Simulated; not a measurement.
# Si2CaNi2, PBE: a self-consistent calculation at fixed positions

Program: an electronic-structure code (development build), plane waves with its own PAW datasets. The cell is a known structure type with other elements put in, then strained and with its atoms displaced. It was generated, and needn't be a real material.

## Input

Lengths are in Å, energies in eV and positions fractional. Keys for the starting density, mixing and convergence are left out.

```yaml
crystal:
  lattice:
    - [0.009805, 4.077232, -0.019022]
    - [3.999946, 0.009805, 0.032577]
    - [1.964557, 2.06706, -4.991573]
  atoms:
    - { symbol: Si, position: [0.3744, 0.413695, 0.215313] }
    - { symbol: Si, position: [0.607359, 0.638683, 0.753436] }
    - { symbol: Ca, position: [0.956721, 0.986189, 0.033441] }
    - { symbol: Ni, position: [0.785046, 0.275573, 0.540126] }
    - { symbol: Ni, position: [0.338657, 0.768139, 0.521911] }
kpoints:
  mp_grid: { grid: [5, 5, 4], shift: [0.5, 0.5, 0.5] }
magnetization:
  spin_polarized: false
scf:
  occupations: { method: fermi_dirac }
  lower_state_search: "off"
hamiltonian:
  pseudopotentials: { kind: paw }
  xc: pbe
basis:
  ecutwfc: 420
```

## Result

- Free energy: -14769.5004 eV per cell, -2953.9001 eV per atom (its zero depends on the PAW datasets)
- Energy extrapolated to zero smearing: -14769.4493 eV per cell
- Valence electrons: 54
- k-points at the start of the run: 50
- Spin: not polarised

Electrons near each atom are the smooth valence density's integral over a sphere (radii in Å: Si 1.40, Ca 1.40, Ni 1.38). The spheres may overlap, only waves up to 11 Å⁻¹ are summed, and the values aren't ionic charges.

| Atom | Electrons |
|---|---|
| Si 1 | 3.45 |
| Si 2 | 4.16 |
| Ca 3 | 8.56 |
| Ni 4 | 17.75 |
| Ni 5 | 17.83 |

Long-wave Fourier components of the smooth valence density, as its integral over the cell times exp(-iG·r), in electrons:

| h k l | d, Å | Re | Im |
|---|---|---|---|
| 0 0 1 | 4.998 | -23.4 | 4.70 |
| 1 0 1 | 3.788 | 6.79 | -1.87 |
| 1 0 0 | 3.763 | -0.93 | 3.57 |
| 0 1 0 | 3.734 | 3.24 | 1.13 |
| 0 1 1 | 3.693 | 6.26 | -1.44 |
| 1 1 1 | 2.862 | -12.7 | 18.4 |
| 1 -1 0 | 2.848 | -18.2 | 7.93 |
| 1 0 2 | 2.592 | 4.52 | 0.50 |
| 0 1 -1 | 2.581 | 4.48 | 1.22 |
| 1 0 -1 | 2.568 | 10.5 | 1.22 |
| 0 1 2 | 2.540 | 2.23 | 0.21 |
| 0 0 2 | 2.499 | 25.8 | -11.5 |
| 1 -1 1 | 2.494 | 26.7 | -10.6 |
| 1 1 0 | 2.489 | 25.5 | -10.6 |

This state isn't known to be the ground state.
